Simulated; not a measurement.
# Dy2Pb6, PBE +U: a self-consistent calculation at fixed positions

Program: an electronic-structure code (development build), plane waves with its own PAW datasets. The cell matches entry 1524912 of the Crystallography Open Database, at 1.020 times its volume per atom.

## Input

Lengths are in Å, energies in eV and positions fractional. Keys for the starting density, mixing and convergence are left out.

```yaml
crystal:
  lattice:
    - [4.83788381, 0.0, 4.83788381]
    - [0.0, 4.83788381, 0.0]
    - [4.83788381, 0.0, -4.83788381]
  atoms:
    - { symbol: Dy, position: [0.0, 0.0, 0.0] }
    - { symbol: Dy, position: [0.5, 0.0, 0.5] }
    - { symbol: Pb, position: [0.25, 0.5, 0.75] }
    - { symbol: Pb, position: [0.75, 0.5, 0.25] }
    - { symbol: Pb, position: [0.0, 0.0, 0.5] }
    - { symbol: Pb, position: [0.5, 0.0, 0.0] }
    - { symbol: Pb, position: [0.25, 0.5, 0.25] }
    - { symbol: Pb, position: [0.75, 0.5, 0.75] }
kpoints:
  mp_grid: { grid: [3, 4, 3], shift: [0.0, 0.0, 0.0] }
magnetization:
  spin_polarized: true
scf:
  occupations: { method: fermi_dirac }
hamiltonian:
  pseudopotentials: { kind: paw }
  xc: pbe
  hubbard:
    projectors: all-electron-ortho-atomic
    sites: [{ species: Dy, l: f, u_eff: 6.13 }]
basis:
  ecutwfc: 420
```

## Result

- Free energy: -92650.2318 eV per cell, -11581.2790 eV per atom (its zero depends on the PAW datasets)
- Energy extrapolated to zero smearing: -92650.1555 eV per cell
- Valence electrons: 124
- k-points at the start of the run: 19 (the crystal's symmetry wasn't imposed)
- Spin: collinear
- Total spin moment of the cell: about 8.3 μB

Electrons near each atom are the smooth valence density's integral over a sphere (radii in Å: Dy 1.40, Pb 1.40). The spheres may overlap, only waves up to 11 Å⁻¹ are summed, and the values aren't ionic charges. The spin moments are the program's own, from other spheres that don't overlap.

| Atom | Electrons | Spin moment, μB |
|---|---|---|
| Dy 1 | 17.94 | 4.15 |
| Dy 2 | 17.94 | 4.15 |
| Pb 3 | 12.05 | 0.00 |
| Pb 4 | 12.05 | 0.00 |
| Pb 5 | 12.05 | -0.01 |
| Pb 6 | 12.05 | -0.01 |
| Pb 7 | 12.05 | 0.00 |
| Pb 8 | 12.05 | 0.00 |

Long-wave Fourier components of the smooth valence density, as its integral over the cell times exp(-iG·r), in electrons:

| h k l | d, Å | Re | Im |
|---|---|---|---|
| 1 0 -1 | 4.838 | 11.2 | 0.00 |
| 0 1 0 | 4.838 | 11.2 | 0.00 |
| 1 0 1 | 4.838 | 11.2 | 0.00 |
| 0 0 2 | 3.421 | 10.6 | 0.00 |
| 1 1 -1 | 3.421 | 10.6 | 0.00 |
| 1 -1 -1 | 3.421 | 10.6 | 0.00 |
| 1 1 1 | 3.421 | 10.6 | 0.00 |
| 1 -1 1 | 3.421 | 10.6 | 0.00 |
| 2 0 0 | 3.421 | 10.6 | 0.00 |
| 0 1 2 | 2.793 | 65.6 | 0.00 |
| 0 1 -2 | 2.793 | 65.6 | 0.00 |
| 2 1 0 | 2.793 | 65.6 | 0.00 |
| 2 -1 0 | 2.793 | 65.6 | 0.00 |
| 2 0 -2 | 2.419 | 55.9 | 0.00 |

This state isn't known to be the ground state. An open f shell has many self-consistent states, and a run often ends in a higher one.
